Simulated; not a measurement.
# Cu2Cr2Se4ISr2N, a composed functional +U: a self-consistent calculation at fixed positions

Program: an electronic-structure code (development build), plane waves with its own PAW datasets. The cell is a stack of two films. It was generated, and needn't be a real material.

## Input

Lengths are in Å, energies in eV and positions fractional. Keys for the starting density, mixing and convergence are left out.

```yaml
crystal:
  lattice:
    - [7.580474, 0.114479, 0.050878]
    - [0.895694, -3.647634, -0.054966]
    - [0.069862, 0.173698, 10.370689]
  atoms:
    - { symbol: Cu, position: [0.271043, 0.285251, 0.088668], spin: 1.0 }
    - { symbol: Cu, position: [0.340245, 0.749334, 0.35093], spin: 1.0 }
    - { symbol: Cr, position: [0.837112, 0.505335, 0.132966], spin: 3.0 }
    - { symbol: Cr, position: [0.917441, 0.942028, 0.390958], spin: 3.0 }
    - { symbol: Se, position: [0.626553, 0.101888, 0.064391], spin: 0.0 }
    - { symbol: Se, position: [0.695231, 0.575249, 0.321661], spin: 0.0 }
    - { symbol: Se, position: [0.053274, 0.894549, 0.196065], spin: 0.0 }
    - { symbol: Se, position: [0.11201, 0.35627, 0.467141], spin: 0.0 }
    - { symbol: I, position: [0.569153, 0.650617, 0.624019], spin: 0.0 }
    - { symbol: Sr, position: [0.385525, 0.245542, 0.726583], spin: 0.0 }
    - { symbol: Sr, position: [0.693366, 0.594579, 0.895643], spin: 0.0 }
    - { symbol: "N", position: [0.045794, 0.937295, 0.812043], spin: 0.0 }
kpoints:
  mp_grid: { grid: [3, 5, 2], shift: [0.0, 0.5, 0.5] }
magnetization:
  spin_polarized: true
scf:
  occupations: { method: gaussian, width: 0.0191 }
hamiltonian:
  pseudopotentials: { kind: paw }
  xc:
    exchange: { pbe: { weight: 1.0, kappa: 1.178, mu: 0.2641 } }
    correlation: pbe
  hubbard:
    projectors: all-electron-ortho-atomic
    sites:
      - { species: Cr, l: d, u_eff: 5.58 }
      - { species: Cu, l: d, u_eff: 2.51 }
basis:
  ecutwfc: 420
```

## Result

- Free energy: -57165.9215 eV per cell, -4763.8268 eV per atom (its zero depends on the PAW datasets)
- Energy extrapolated to zero smearing: -57165.9214 eV per cell
- Valence electrons: 172
- k-points at the start of the run: 15
- Spin: collinear
- Total spin moment of the cell: about 6.0 μB

Electrons near each atom are the smooth valence density's integral over a sphere (radii in Å: Cu 1.40, Cr 1.40, Se 1.40, I 1.40, Sr 1.40, N 1.02). The spheres may overlap, only waves up to 11 Å⁻¹ are summed, and the values aren't ionic charges. The spin moments are the program's own, from other spheres that don't overlap.

| Atom | Electrons | Spin moment, μB |
|---|---|---|
| Cu 1 | 18.10 | 0.01 |
| Cu 2 | 18.13 | -0.02 |
| Cr 3 | 13.59 | 3.41 |
| Cr 4 | 13.41 | 3.32 |
| Se 5 | 15.33 | -0.07 |
| Se 6 | 15.28 | -0.19 |
| Se 7 | 15.27 | -0.17 |
| Se 8 | 15.07 | -0.19 |
| I 9 | 15.48 | 0.00 |
| Sr 10 | 8.39 | 0.01 |
| Sr 11 | 8.36 | 0.04 |
| N 12 | 4.26 | -1.71 |

Long-wave Fourier components of the smooth valence density, as its integral over the cell times exp(-iG·r), in electrons:

| h k l | d, Å | Re | Im |
|---|---|---|---|
| 0 0 1 | 10.366 | -2.89 | -50.3 |
| 1 0 0 | 7.388 | -2.79 | 1.89 |
| 1 0 1 | 6.076 | -5.96 | -12.9 |
| 1 0 -1 | 5.958 | -1.90 | 31.2 |
| 0 0 2 | 5.183 | -1.55 | -7.46 |
| 1 0 2 | 4.285 | -0.23 | 8.51 |
| 1 0 -2 | 4.202 | 0.39 | -12.3 |
| 2 0 0 | 3.694 | -12.2 | -12.3 |
| 0 1 0 | 3.659 | -11.0 | 9.25 |
| 1 1 0 | 3.617 | -3.25 | -14.5 |
| 2 0 1 | 3.503 | -8.78 | 16.5 |
| 0 1 -1 | 3.487 | -0.54 | -22.5 |
| 2 0 -1 | 3.457 | -28.2 | -21.3 |
| 0 0 3 | 3.455 | 10.6 | -37.9 |

This state isn't known to be the ground state.
